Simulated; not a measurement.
# ZrS12, PBE: a self-consistent calculation at fixed positions

Program: an electronic-structure code (development build), plane waves with its own PAW datasets. The cell is disordered. It was generated, and needn't be a real material.

## Input

Lengths are in Å, energies in eV and positions fractional. Keys for the starting density, mixing and convergence are left out.

```yaml
crystal:
  lattice:
    - [6.229061, 0.245954, 0.078411]
    - [-1.475712, 7.090369, 0.068782]
    - [0.446198, 0.666303, 6.910402]
  atoms:
    - { symbol: Zr, position: [0.943175, 0.527505, 0.404485] }
    - { symbol: S, position: [0.499272, 0.907891, 0.238546] }
    - { symbol: S, position: [0.445959, 0.610917, 0.532836] }
    - { symbol: S, position: [0.972812, 0.463621, 0.869798] }
    - { symbol: S, position: [0.079267, 0.984502, 0.204079] }
    - { symbol: S, position: [0.303318, 0.345405, 0.064556] }
    - { symbol: S, position: [0.78154, 0.06784, 0.494248] }
    - { symbol: S, position: [0.408865, 0.767018, 0.884932] }
    - { symbol: S, position: [0.239885, 0.203172, 0.48606] }
    - { symbol: S, position: [0.069029, 0.856439, 0.690929] }
    - { symbol: S, position: [0.840146, 0.088635, 0.887552] }
    - { symbol: S, position: [0.556298, 0.295692, 0.731704] }
    - { symbol: S, position: [0.790066, 0.729534, 0.030669] }
kpoints:
  mp_grid: { grid: [3, 3, 3], shift: [0.0, 0.5, 0.0] }
magnetization:
  spin_polarized: false
scf:
  occupations: { method: fermi_dirac }
  lower_state_search: "off"
hamiltonian:
  pseudopotentials: { kind: paw }
  xc: pbe
basis:
  ecutwfc: 420
```

## Result

- Free energy: -14996.8683 eV per cell, -1153.6053 eV per atom (its zero depends on the PAW datasets)
- Energy extrapolated to zero smearing: -14996.6746 eV per cell
- Valence electrons: 84
- k-points at the start of the run: 14
- Spin: not polarised

Electrons near each atom are the smooth valence density's integral over a sphere (radii in Å: Zr 1.40, S 1.32). The spheres may overlap, only waves up to 11 Å⁻¹ are summed, and the values aren't ionic charges.

| Atom | Electrons |
|---|---|
| Zr 1 | 9.46 |
| S 2 | 4.85 |
| S 3 | 4.90 |
| S 4 | 4.90 |
| S 5 | 4.87 |
| S 6 | 4.85 |
| S 7 | 4.88 |
| S 8 | 4.84 |
| S 9 | 4.88 |
| S 10 | 4.90 |
| S 11 | 4.89 |
| S 12 | 4.88 |
| S 13 | 4.96 |

Long-wave Fourier components of the smooth valence density, as its integral over the cell times exp(-iG·r), in electrons:

| h k l | d, Å | Re | Im |
|---|---|---|---|
| 0 1 0 | 7.104 | -0.21 | 2.47 |
| 0 0 1 | 6.896 | -3.17 | 2.05 |
| 1 0 0 | 6.120 | 7.70 | 1.26 |
| 0 1 1 | 5.231 | 5.63 | 1.31 |
| 1 -1 0 | 5.094 | -0.03 | 1.61 |
| 1 0 1 | 4.815 | -4.43 | -1.73 |
| 0 1 -1 | 4.707 | 0.86 | 5.00 |
| 1 0 -1 | 4.372 | -0.18 | 2.97 |
| 1 1 0 | 4.284 | -3.82 | 0.51 |
| 1 -1 1 | 4.108 | 3.54 | 1.28 |
| 1 -1 -1 | 4.087 | 3.63 | 5.09 |
| 1 1 1 | 3.874 | -5.46 | 12.1 |
| 0 2 0 | 3.552 | 4.26 | 0.09 |
| 0 0 2 | 3.448 | 6.24 | 6.45 |

This state isn't known to be the ground state.
